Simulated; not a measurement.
# CaF6Zr, PBE: a self-consistent calculation at fixed positions

Program: an electronic-structure code (development build), plane waves with its own PAW datasets. The cell is a slab in vacuum. It was generated, and needn't be a real material.

## Input

Lengths are in Å, energies in eV and positions fractional. Keys for the starting density, mixing and convergence are left out.

```yaml
crystal:
  lattice:
    - [5.802885, 0.0, 0.0]
    - [-2.855896, -5.001507, 0.0]
    - [0.0, 0.0, 16.578745]
  atoms:
    - { symbol: Ca, position: [0.457401, 0.537596, 0.032437] }
    - { symbol: F, position: [0.072546, 0.341241, 0.099553] }
    - { symbol: F, position: [0.896031, 0.990204, 0.243416] }
    - { symbol: F, position: [0.890747, 0.487121, 0.241801] }
    - { symbol: F, position: [0.491021, 0.036351, 0.252775] }
    - { symbol: F, position: [0.667818, 0.888024, 0.108434] }
    - { symbol: F, position: [0.669501, 0.390836, 0.108563] }
    - { symbol: Zr, position: [0.782886, 0.194553, 0.17757] }
kpoints:
  mp_grid: { grid: [4, 4, 1], shift: [0.0, 0.0, 0.0] }
magnetization:
  spin_polarized: false
scf:
  occupations: { method: fermi_dirac }
  lower_state_search: "off"
hamiltonian:
  pseudopotentials: { kind: paw }
  xc: pbe
basis:
  ecutwfc: 420
```

## Result

- Free energy: -10858.5018 eV per cell, -1357.3127 eV per atom (its zero depends on the PAW datasets)
- Energy extrapolated to zero smearing: -10858.4648 eV per cell
- Valence electrons: 64
- k-points at the start of the run: 10
- Spin: not polarised

Electrons near each atom are the smooth valence density's integral over a sphere (radii in Å: Ca 1.40, F 0.96, Zr 1.40). The spheres may overlap, only waves up to 11 Å⁻¹ are summed, and the values aren't ionic charges.

| Atom | Electrons |
|---|---|
| Ca 1 | 8.47 |
| F 2 | 6.78 |
| F 3 | 6.70 |
| F 4 | 6.77 |
| F 5 | 6.70 |
| F 6 | 6.79 |
| F 7 | 6.78 |
| Zr 8 | 11.41 |

Long-wave Fourier components of the smooth valence density, as its integral over the cell times exp(-iG·r), in electrons:

| h k l | d, Å | Re | Im |
|---|---|---|---|
| 0 0 1 | 16.579 | 31.1 | -46.6 |
| 0 0 2 | 8.289 | -14.3 | -32.8 |
| 0 0 3 | 5.526 | -12.0 | -1.20 |
| 1 0 0 | 5.039 | -2.18 | 22.9 |
| 0 1 0 | 5.002 | -1.52 | -13.4 |
| 1 -1 0 | 5.000 | -7.73 | 12.7 |
| 1 0 1 | 4.821 | 14.4 | 5.47 |
| 1 0 -1 | 4.821 | -25.9 | 11.9 |
| 0 1 1 | 4.788 | -20.2 | -11.5 |
| 0 1 -1 | 4.788 | 2.60 | -0.81 |
| 1 -1 1 | 4.787 | 9.14 | 22.3 |
| 1 -1 -1 | 4.787 | -3.94 | -0.98 |
| 1 0 2 | 4.306 | 4.09 | -11.5 |
| 1 0 -2 | 4.306 | -24.5 | -13.4 |

This state isn't known to be the ground state.
